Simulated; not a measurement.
# Mg2Dy4Si4, r2SCAN: a self-consistent calculation at fixed positions

Program: an electronic-structure code (development build), plane waves with its own PAW datasets. The cell is disordered. It was generated, and needn't be a real material.

## Input

Lengths are in Å, energies in eV and positions fractional. Keys for the starting density, mixing and convergence are left out.

```yaml
crystal:
  lattice:
    - [6.384857, -0.464279, -1.413882]
    - [0.875589, 5.635171, -0.048033]
    - [1.236189, 0.746413, 6.184101]
  atoms:
    - { symbol: Mg, position: [0.361308, 0.250512, 0.328922] }
    - { symbol: Mg, position: [0.096383, 0.777054, 0.447576] }
    - { symbol: Dy, position: [0.745585, 0.726672, 0.913773] }
    - { symbol: Dy, position: [0.694707, 0.554504, 0.433644] }
    - { symbol: Dy, position: [0.245421, 0.756168, 0.002673] }
    - { symbol: Dy, position: [0.103251, 0.30475, 0.739688] }
    - { symbol: Si, position: [0.714171, 0.164527, 0.187737] }
    - { symbol: Si, position: [0.664332, 0.22939, 0.813144] }
    - { symbol: Si, position: [0.00659, 0.379745, 0.177338] }
    - { symbol: Si, position: [0.426098, 0.889984, 0.606562] }
kpoints:
  mp_grid: { grid: [3, 3, 3], shift: [0.5, 0.0, 0.0] }
magnetization:
  spin_polarized: false
scf:
  occupations: { method: fermi_dirac, width: 0.0165 }
  lower_state_search: standard
hamiltonian:
  pseudopotentials: { kind: paw }
  xc: r2scan
basis:
  ecutwfc: 500
```

## Result

- Free energy: -48862.3332 eV per cell, -4886.2333 eV per atom (its zero depends on the PAW datasets)
- Energy extrapolated to zero smearing: -48862.3021 eV per cell
- Valence electrons: 116
- k-points at the start of the run: 14
- Spin: not polarised

Electrons near each atom are the smooth valence density's integral over a sphere (radii in Å: Mg 1.40, Dy 1.40, Si 1.40). The spheres may overlap, only waves up to 11 Å⁻¹ are summed, and the values aren't ionic charges.

| Atom | Electrons |
|---|---|
| Mg 1 | 9.18 |
| Mg 2 | 8.98 |
| Dy 3 | 17.95 |
| Dy 4 | 17.97 |
| Dy 5 | 17.90 |
| Dy 6 | 17.85 |
| Si 7 | 3.38 |
| Si 8 | 3.29 |
| Si 9 | 3.49 |
| Si 10 | 3.35 |

Long-wave Fourier components of the smooth valence density, as its integral over the cell times exp(-iG·r), in electrons:

| h k l | d, Å | Re | Im |
|---|---|---|---|
| 1 0 0 | 6.529 | 7.74 | -1.84 |
| 0 0 1 | 6.285 | 3.79 | 7.58 |
| 0 1 0 | 5.628 | -20.4 | 18.1 |
| 1 0 -1 | 4.622 | 1.61 | -18.3 |
| 0 1 1 | 4.520 | 11.9 | 18.9 |
| 1 1 0 | 4.457 | -12.7 | -16.5 |
| 1 0 1 | 4.439 | 3.09 | 7.69 |
| 1 -1 0 | 4.092 | 9.38 | -10.7 |
| 0 1 -1 | 3.927 | 6.87 | 16.3 |
| 1 1 1 | 3.788 | 11.4 | -9.76 |
| 1 -1 -1 | 3.649 | 10.9 | 11.9 |
| 1 1 -1 | 3.500 | -8.01 | 19.9 |
| 2 0 0 | 3.264 | -31.6 | -23.3 |
| 1 -1 1 | 3.245 | -30.8 | 18.6 |

This state isn't known to be the ground state.
